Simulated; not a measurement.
# NaBr, PBE: a self-consistent calculation at fixed positions

Program: an electronic-structure code (development build), plane waves with its own PAW datasets. The cell is a known structure type with other elements put in, then strained and with its atoms displaced. It was generated, and needn't be a real material. It carries a charge of -1 e.

## Input

Lengths are in Å, energies in eV and positions fractional. Keys for the starting density, mixing and convergence are left out.

```yaml
crystal:
  lattice:
    - [0.000666, 2.99324, 2.988336]
    - [3.009576, 0.001486, 2.987515]
    - [3.005573, 2.988415, 0.00549]
  atoms:
    - { symbol: Na, position: [0.990939, 0.896888, 0.063633], spin: 0.5 }
    - { symbol: Br, position: [0.475819, 0.532621, 0.565291], spin: 0.5 }
kpoints:
  mp_grid: { grid: [5, 5, 5], shift: [0.0, 0.0, 0.5] }
magnetization:
  spin_polarized: true
scf:
  occupations: { method: fermi_dirac, width: 0.0385 }
hamiltonian:
  pseudopotentials: { kind: paw }
  xc: pbe
basis:
  ecutwfc: 420
total_charge: -1.0
```

## Result

- Free energy: -4265.5034 eV per cell, -2132.7517 eV per atom (its zero depends on the PAW datasets)
- Energy extrapolated to zero smearing: -4265.5005 eV per cell
- Valence electrons: 17
- k-points at the start of the run: 63
- Spin: collinear, with every site's spin moment under 0.01 μB

Electrons near each atom are the smooth valence density's integral over a sphere (radii in Å: Na 1.40, Br 1.40). The spheres may overlap, only waves up to 11 Å⁻¹ are summed, and the values aren't ionic charges.

| Atom | Electrons |
|---|---|
| Na 1 | 8.52 |
| Br 2 | 6.27 |

Long-wave Fourier components of the smooth valence density, as the integral over the cell of the density times exp(-iG·r), in electrons:

| h k l | d, Å | Re | Im |
|---|---|---|---|
| 1 1 1 | 3.460 | 3.44 | 3.71 |
| 1 0 0 | 3.459 | 3.40 | -0.15 |
| 0 1 0 | 3.458 | 2.04 | 4.95 |
| 0 0 1 | 3.452 | 3.12 | -1.28 |
| 0 1 1 | 3.007 | 8.75 | -0.07 |
| 1 0 1 | 2.990 | 8.98 | -2.95 |
| 1 1 0 | 2.985 | 7.87 | 4.10 |
| 1 -1 0 | 2.122 | 5.59 | -2.72 |
| 1 2 1 | 2.120 | 4.02 | 3.86 |
| 1 1 2 | 2.119 | 6.19 | -1.33 |
| 1 0 -1 | 2.117 | 5.84 | 2.99 |
| 2 1 1 | 2.115 | 6.16 | 1.64 |
| 0 1 -1 | 2.110 | 3.77 | 4.99 |
| 0 2 1 | 1.812 | 2.80 | 4.12 |

This state isn't known to be the ground state.
